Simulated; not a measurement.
# Sn2Zr2Sb2, r2SCAN: a self-consistent calculation at fixed positions

Program: an electronic-structure code (development build), plane waves with its own PAW datasets. The cell is a known structure type with other elements put in, at an estimated volume. It was generated, and needn't be a real material.

## Input

Lengths are in Å, energies in eV and positions fractional. Keys for the starting density, mixing and convergence are left out.

```yaml
crystal:
  lattice:
    - [4.688338, 0.0, 0.0]
    - [-2.344169, 4.060221, 0.0]
    - [0.0, 0.0, 7.605853]
  atoms:
    - { symbol: Sn, position: [0.3333, 0.6667, 0.0] }
    - { symbol: Sn, position: [0.6666, 0.3333, 0.5] }
    - { symbol: Zr, position: [0.0, 0.0, 0.159] }
    - { symbol: Zr, position: [0.0, 0.0, 0.659] }
    - { symbol: Sb, position: [0.3333, 0.6667, 0.391] }
    - { symbol: Sb, position: [0.6666, 0.3333, 0.891] }
kpoints:
  mp_grid: { grid: [5, 5, 3], shift: [0.0, 0.0, 0.0] }
magnetization:
  spin_polarized: false
scf:
  occupations: { method: methfessel_paxton, width: 0.0148 }
  lower_state_search: "off"
hamiltonian:
  pseudopotentials: { kind: paw }
  xc: r2scan
basis:
  ecutwfc: 500
```

## Result

- Free energy: -33463.2933 eV per cell, -5577.2156 eV per atom (its zero depends on the PAW datasets)
- Energy extrapolated to zero smearing: -33463.2932 eV per cell
- Valence electrons: 82
- k-points at the start of the run: 24
- Spin: not polarised

Electrons near each atom are the smooth valence density's integral over a sphere (radii in Å: Sn 1.40, Zr 1.40, Sb 1.40). The spheres may overlap, only waves up to 11 Å⁻¹ are summed, and the values aren't ionic charges.

| Atom | Electrons |
|---|---|
| Sn 1 | 12.50 |
| Sn 2 | 12.50 |
| Zr 3 | 9.92 |
| Zr 4 | 9.92 |
| Sb 5 | 13.25 |
| Sb 6 | 13.25 |

Long-wave Fourier components of the smooth valence density, as its integral over the cell times exp(-iG·r), in electrons:

| h k l | d, Å | Re | Im |
|---|---|---|---|
| 0 1 0 | 4.060 | -5.41 | 0.00 |
| 1 0 0 | 4.060 | -5.42 | -0.01 |
| 1 -1 0 | 4.060 | -5.42 | -0.01 |
| 0 0 2 | 3.803 | 17.6 | 7.04 |
| 0 1 1 | 3.582 | 11.1 | 2.65 |
| 0 1 -1 | 3.582 | -11.1 | 2.65 |
| 1 0 1 | 3.582 | -11.1 | -2.65 |
| 1 0 -1 | 3.582 | 11.1 | -2.64 |
| 1 -1 1 | 3.582 | 11.1 | 2.65 |
| 1 -1 -1 | 3.582 | -11.1 | 2.64 |
| 0 1 2 | 2.776 | -13.6 | -17.8 |
| 0 1 -2 | 2.776 | -13.6 | 17.8 |
| 1 0 2 | 2.776 | -13.6 | -17.8 |
| 1 0 -2 | 2.776 | -13.6 | 17.8 |

This state isn't known to be the ground state.
